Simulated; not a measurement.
# TlCl, LDA: a self-consistent calculation at fixed positions

Program: an electronic-structure code (development build), plane waves with its own PAW datasets. The cell is a known structure type with other elements put in, at an estimated volume. It was generated, and needn't be a real material.

## Input

Lengths are in Å, energies in eV and positions fractional. Keys for the starting density, mixing and convergence are left out.

```yaml
crystal:
  lattice:
    - [3.869097, 0.0, 0.0]
    - [0.0, 3.869097, 0.0]
    - [0.0, 0.0, 3.869097]
  atoms:
    - { symbol: Tl, position: [0.0, 0.0, 0.0] }
    - { symbol: Cl, position: [0.5, 0.5, 0.5] }
kpoints:
  mp_grid: { grid: [5, 5, 5], shift: [0.5, 0.5, 0.5] }
magnetization:
  spin_polarized: false
scf:
  occupations: { method: fermi_dirac }
  lower_state_search: "off"
hamiltonian:
  pseudopotentials: { kind: paw }
  xc: lda
basis:
  ecutwfc: 420
```

## Result

- Free energy: -12192.3555 eV per cell, -6096.1778 eV per atom (its zero depends on the PAW datasets)
- Energy extrapolated to zero smearing: -12192.3555 eV per cell
- Valence electrons: 20
- k-points at the start of the run: 10
- Spin: not polarised

Electrons near each atom are the smooth valence density's integral over a sphere (radii in Å: Tl 1.40, Cl 1.28). The spheres may overlap, only waves up to 11 Å⁻¹ are summed, and the values aren't ionic charges.

| Atom | Electrons |
|---|---|
| Tl 1 | 11.11 |
| Cl 2 | 6.10 |

Long-wave Fourier components of the smooth valence density, as its integral over the cell times exp(-iG·r), in electrons:

| h k l | d, Å | Re | Im |
|---|---|---|---|
| 0 0 1 | 3.869 | 3.90 | 0.00 |
| 0 1 0 | 3.869 | 3.90 | 0.00 |
| 1 0 0 | 3.869 | 3.90 | 0.00 |
| 0 1 1 | 2.736 | 9.25 | 0.00 |
| 0 1 -1 | 2.736 | 9.25 | 0.00 |
| 1 0 1 | 2.736 | 9.25 | 0.00 |
| 1 0 -1 | 2.736 | 9.25 | 0.00 |
| 1 1 0 | 2.736 | 9.25 | 0.00 |
| 1 -1 0 | 2.736 | 9.25 | 0.00 |
| 1 1 1 | 2.234 | 2.80 | 0.00 |
| 1 1 -1 | 2.234 | 2.80 | 0.00 |
| 1 -1 1 | 2.234 | 2.80 | 0.00 |
| 1 -1 -1 | 2.234 | 2.80 | 0.00 |
| 0 0 2 | 1.935 | 4.78 | 0.00 |

This state isn't known to be the ground state.
